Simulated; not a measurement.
# RbIO3, PBE: a self-consistent calculation at fixed positions

Program: an electronic-structure code (development build), plane waves with its own PAW datasets. The cell is strained, with displaced atoms. It was generated, and needn't be a real material.

## Input

Lengths are in Å, energies in eV and positions fractional. Keys for the starting density, mixing and convergence are left out.

```yaml
crystal:
  lattice:
    - [4.442929, 0.065863, -0.091251]
    - [0.065863, 4.640367, 0.003358]
    - [-0.091251, 0.003358, 4.622305]
  atoms:
    - { symbol: Rb, position: [0.048793, 0.016595, 0.052316] }
    - { symbol: I, position: [0.498956, 0.53023, 0.518024] }
    - { symbol: O, position: [0.466466, 0.467638, 0.946318] }
    - { symbol: O, position: [0.991615, 0.512771, 0.498862] }
    - { symbol: O, position: [0.489002, 0.030475, 0.519256] }
kpoints:
  mp_grid: { grid: [4, 4, 4], shift: [0.0, 0.5, 0.0] }
magnetization:
  spin_polarized: false
scf:
  occupations: { method: methfessel_paxton, width: 0.0462 }
  lower_state_search: "off"
hamiltonian:
  pseudopotentials: { kind: paw }
  xc: pbe
basis:
  ecutwfc: 420
```

## Result

- Free energy: -12477.7778 eV per cell, -2495.5556 eV per atom (its zero depends on the PAW datasets)
- Energy extrapolated to zero smearing: -12477.7778 eV per cell
- Valence electrons: 44
- k-points at the start of the run: 32
- Spin: not polarised

Electrons near each atom are the smooth valence density's integral over a sphere (radii in Å: Rb 1.40, I 1.40, O 0.95). The spheres may overlap, only waves up to 11 Å⁻¹ are summed, and the values aren't ionic charges.

| Atom | Electrons |
|---|---|
| Rb 1 | 7.47 |
| I 2 | 14.81 |
| O 3 | 5.52 |
| O 4 | 5.51 |
| O 5 | 5.45 |

Long-wave Fourier components of the smooth valence density, as the integral over the cell of the density times exp(-iG·r), in electrons:

| h k l | d, Å | Re | Im |
|---|---|---|---|
| 0 1 0 | 4.639 | -11.8 | 0.09 |
| 0 0 1 | 4.619 | -12.6 | 1.84 |
| 1 0 0 | 4.439 | -12.0 | -3.11 |
| 0 1 1 | 3.277 | 10.4 | -6.40 |
| 0 1 -1 | 3.269 | 10.2 | 0.76 |
| 1 0 -1 | 3.267 | 10.2 | 2.61 |
| 1 1 0 | 3.255 | 9.40 | -1.18 |
| 1 -1 0 | 3.162 | 9.93 | -0.66 |
| 1 0 1 | 3.138 | 9.74 | -6.60 |
| 1 1 -1 | 2.696 | 6.96 | 0.53 |
| 1 -1 -1 | 2.647 | 6.61 | -1.56 |
| 1 1 1 | 2.626 | 4.97 | 1.94 |
| 1 -1 1 | 2.573 | 5.78 | 0.02 |
| 0 2 0 | 2.319 | 20.0 | -3.99 |

This state isn't known to be the ground state.
